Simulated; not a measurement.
# PrFe2Au2, PBE: a self-consistent calculation at fixed positions

Program: an electronic-structure code (development build), plane waves with its own PAW datasets. The cell is disordered. It was generated, and needn't be a real material.

## Input

Lengths are in Å, energies in eV and positions fractional. Keys for the starting density, mixing and convergence are left out.

```yaml
crystal:
  lattice:
    - [3.948049, 0.069751, -0.45855]
    - [-0.083943, 4.67303, -0.229291]
    - [0.212051, 0.040756, 4.683142]
  atoms:
    - { symbol: Pr, position: [0.427417, 0.00073, 0.427736] }
    - { symbol: Fe, position: [0.345134, 0.539132, 0.889322] }
    - { symbol: Fe, position: [0.818474, 0.498564, 0.606463] }
    - { symbol: Au, position: [0.873799, 0.844732, 0.000328] }
    - { symbol: Au, position: [0.877922, 0.347023, 0.120422] }
kpoints:
  mp_grid: { grid: [5, 4, 4], shift: [0.0, 0.0, 0.5] }
magnetization:
  spin_polarized: false
scf:
  occupations: { method: fermi_dirac }
  lower_state_search: "off"
hamiltonian:
  pseudopotentials: { kind: paw }
  xc: pbe
basis:
  ecutwfc: 420
```

## Result

- Free energy: -42190.8400 eV per cell, -8438.1680 eV per atom (its zero depends on the PAW datasets)
- Energy extrapolated to zero smearing: -42190.5744 eV per cell
- Valence electrons: 83
- k-points at the start of the run: 40
- Spin: not polarised

Electrons near each atom are the smooth valence density's integral over a sphere (radii in Å: Pr 1.40, Fe 1.40, Au 1.40). The spheres may overlap, only waves up to 11 Å⁻¹ are summed, and the values aren't ionic charges.

| Atom | Electrons |
|---|---|
| Pr 1 | 10.51 |
| Fe 2 | 16.07 |
| Fe 3 | 16.07 |
| Au 4 | 18.46 |
| Au 5 | 18.50 |

Long-wave Fourier components of the smooth valence density, as its integral over the cell times exp(-iG·r), in electrons:

| h k l | d, Å | Re | Im |
|---|---|---|---|
| 0 1 0 | 4.675 | -18.5 | 3.31 |
| 0 0 1 | 4.673 | 18.3 | 2.94 |
| 1 0 0 | 3.965 | 11.3 | 17.6 |
| 0 1 -1 | 3.375 | 5.64 | 18.4 |
| 0 1 1 | 3.240 | -12.0 | -7.49 |
| 1 0 -1 | 3.134 | 6.45 | 6.11 |
| 1 1 0 | 3.028 | -1.61 | -5.36 |
| 1 -1 0 | 3.021 | -5.92 | -1.91 |
| 1 0 1 | 2.924 | 13.8 | -3.97 |
| 1 1 -1 | 2.639 | 18.6 | 14.3 |
| 1 -1 -1 | 2.568 | 12.3 | 8.16 |
| 1 -1 1 | 2.506 | 12.1 | 23.4 |
| 1 1 1 | 2.453 | 5.66 | 19.1 |
| 0 2 0 | 2.338 | 15.3 | 12.2 |

This state isn't known to be the ground state.
